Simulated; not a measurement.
# Hg4O10, r2SCAN: a self-consistent calculation at fixed positions

Program: an electronic-structure code (development build), plane waves with its own PAW datasets. The cell is a known structure type with other elements put in, then strained and with its atoms displaced. It was generated, and needn't be a real material.

## Input

Lengths are in Å, energies in eV and positions fractional. Keys for the starting density, mixing and convergence are left out.

```yaml
crystal:
  lattice:
    - [5.214213, 0.023797, -0.001882]
    - [0.020818, 4.631474, 0.086363]
    - [-1.979163, 0.132412, 7.559755]
  atoms:
    - { symbol: Hg, position: [0.266072, 0.006485, 0.024544] }
    - { symbol: Hg, position: [0.748081, 0.512287, 0.995618] }
    - { symbol: O, position: [0.171564, 0.200517, 0.79637] }
    - { symbol: O, position: [0.830889, 0.706454, 0.209333] }
    - { symbol: O, position: [0.040693, 0.275473, 0.097155] }
    - { symbol: O, position: [0.949855, 0.775262, 0.899938] }
    - { symbol: O, position: [0.648425, 0.30738, 0.768818] }
    - { symbol: O, position: [0.332802, 0.817271, 0.221024] }
    - { symbol: Hg, position: [0.148994, 0.609467, 0.384188] }
    - { symbol: Hg, position: [0.861999, 0.129696, 0.6247] }
    - { symbol: O, position: [0.52315, 0.279383, 0.101706] }
    - { symbol: O, position: [0.4581, 0.768699, 0.898607] }
    - { symbol: O, position: [0.866668, 0.47755, 0.509867] }
    - { symbol: O, position: [0.121862, 0.958417, 0.475403] }
kpoints:
  mp_grid: { grid: [4, 4, 3], shift: [0.0, 0.0, 0.0] }
magnetization:
  spin_polarized: false
scf:
  occupations: { method: cold, width: 0.1162 }
  lower_state_search: "off"
hamiltonian:
  pseudopotentials: { kind: paw }
  xc: r2scan
basis:
  ecutwfc: 500
```

## Result

- Free energy: -60952.2034 eV per cell, -4353.7288 eV per atom (its zero depends on the PAW datasets)
- Energy extrapolated to zero smearing: -60952.2069 eV per cell
- Valence electrons: 140
- k-points at the start of the run: 26
- Spin: not polarised

Electrons near each atom are the smooth valence density's integral over a sphere (radii in Å: Hg 1.40, O 0.95). The spheres may overlap, only waves up to 11 Å⁻¹ are summed, and the values aren't ionic charges.

| Atom | Electrons |
|---|---|
| Hg 1 | 20.38 |
| Hg 2 | 20.06 |
| O 3 | 5.72 |
| O 4 | 5.71 |
| O 5 | 5.78 |
| O 6 | 5.68 |
| O 7 | 5.60 |
| O 8 | 5.90 |
| Hg 9 | 19.28 |
| Hg 10 | 19.29 |
| O 11 | 5.74 |
| O 12 | 5.67 |
| O 13 | 5.67 |
| O 14 | 5.65 |

Long-wave Fourier components of the smooth valence density, as its integral over the cell times exp(-iG·r), in electrons:

| h k l | d, Å | Re | Im |
|---|---|---|---|
| 0 0 1 | 7.555 | 21.6 | -2.01 |
| 1 0 0 | 5.043 | 25.1 | -1.08 |
| 1 0 -1 | 4.794 | -2.08 | -0.14 |
| 0 1 0 | 4.629 | -1.34 | -0.28 |
| 0 1 1 | 4.014 | 22.1 | 12.5 |
| 0 1 -1 | 3.883 | -19.2 | -11.0 |
| 0 0 2 | 3.777 | 27.1 | -3.00 |
| 1 0 1 | 3.775 | -39.8 | 0.40 |
| 1 0 -2 | 3.477 | -11.8 | -0.94 |
| 1 1 0 | 3.442 | 12.1 | -23.4 |
| 1 -1 0 | 3.380 | -13.6 | -22.6 |
| 1 -1 -1 | 3.341 | 23.2 | -41.7 |
| 1 1 -1 | 3.320 | -21.4 | -42.6 |
| 0 1 2 | 2.982 | -29.3 | -15.6 |

This state isn't known to be the ground state.
